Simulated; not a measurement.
# I2O2Br2, PBE: a self-consistent calculation at fixed positions

Program: an electronic-structure code (development build), plane waves with its own PAW datasets. The cell is strained, with displaced atoms. It was generated, and needn't be a real material.

## Input

Lengths are in Å, energies in eV and positions fractional. Keys for the starting density, mixing and convergence are left out.

```yaml
crystal:
  lattice:
    - [4.052557, -0.055617, 0.11453]
    - [-0.049601, 3.549704, -0.041736]
    - [0.244645, -0.099964, 8.400171]
  atoms:
    - { symbol: I, position: [0.002625, 0.499689, 0.114994] }
    - { symbol: I, position: [0.497147, 0.999522, 0.888228] }
    - { symbol: O, position: [0.995539, 0.995538, 0.977947] }
    - { symbol: O, position: [0.501363, 0.506471, 0.020748] }
    - { symbol: Br, position: [0.999261, 0.998387, 0.334203] }
    - { symbol: Br, position: [0.491011, 0.508177, 0.662891] }
kpoints:
  mp_grid: { grid: [5, 5, 2], shift: [0.0, 0.5, 0.5] }
magnetization:
  spin_polarized: false
scf:
  occupations: { method: fermi_dirac }
  lower_state_search: "off"
hamiltonian:
  pseudopotentials: { kind: paw }
  xc: pbe
basis:
  ecutwfc: 420
```

## Result

- Free energy: -21714.7651 eV per cell, -3619.1275 eV per atom (its zero depends on the PAW datasets)
- Energy extrapolated to zero smearing: -21714.7266 eV per cell
- Valence electrons: 60
- k-points at the start of the run: 25
- Spin: not polarised

Electrons near each atom are the smooth valence density's integral over a sphere (radii in Å: I 1.40, O 0.95, Br 1.40). The spheres may overlap, only waves up to 11 Å⁻¹ are summed, and the values aren't ionic charges.

| Atom | Electrons |
|---|---|
| I 1 | 15.39 |
| I 2 | 15.40 |
| O 3 | 5.77 |
| O 4 | 5.78 |
| Br 5 | 6.21 |
| Br 6 | 6.19 |

Long-wave Fourier components of the smooth valence density, as its integral over the cell times exp(-iG·r), in electrons:

| h k l | d, Å | Re | Im |
|---|---|---|---|
| 0 0 1 | 8.388 | 28.6 | -0.24 |
| 0 0 2 | 4.194 | 9.23 | -0.10 |
| 1 0 0 | 4.046 | -0.01 | -0.45 |
| 1 0 1 | 3.728 | 0.10 | -20.7 |
| 1 0 -1 | 3.566 | -0.28 | 19.9 |
| 0 1 0 | 3.548 | -0.01 | 0.56 |
| 0 1 -1 | 3.294 | 0.33 | -9.41 |
| 0 1 1 | 3.242 | 0.04 | 9.75 |
| 1 0 2 | 2.998 | -0.68 | -12.3 |
| 1 0 -2 | 2.833 | -0.34 | 12.3 |
| 0 0 3 | 2.796 | 2.61 | 0.54 |
| 0 1 -2 | 2.739 | 0.22 | -24.4 |
| 1 -1 0 | 2.704 | -5.55 | 0.39 |
| 0 1 2 | 2.679 | 0.33 | 24.3 |

This state isn't known to be the ground state.
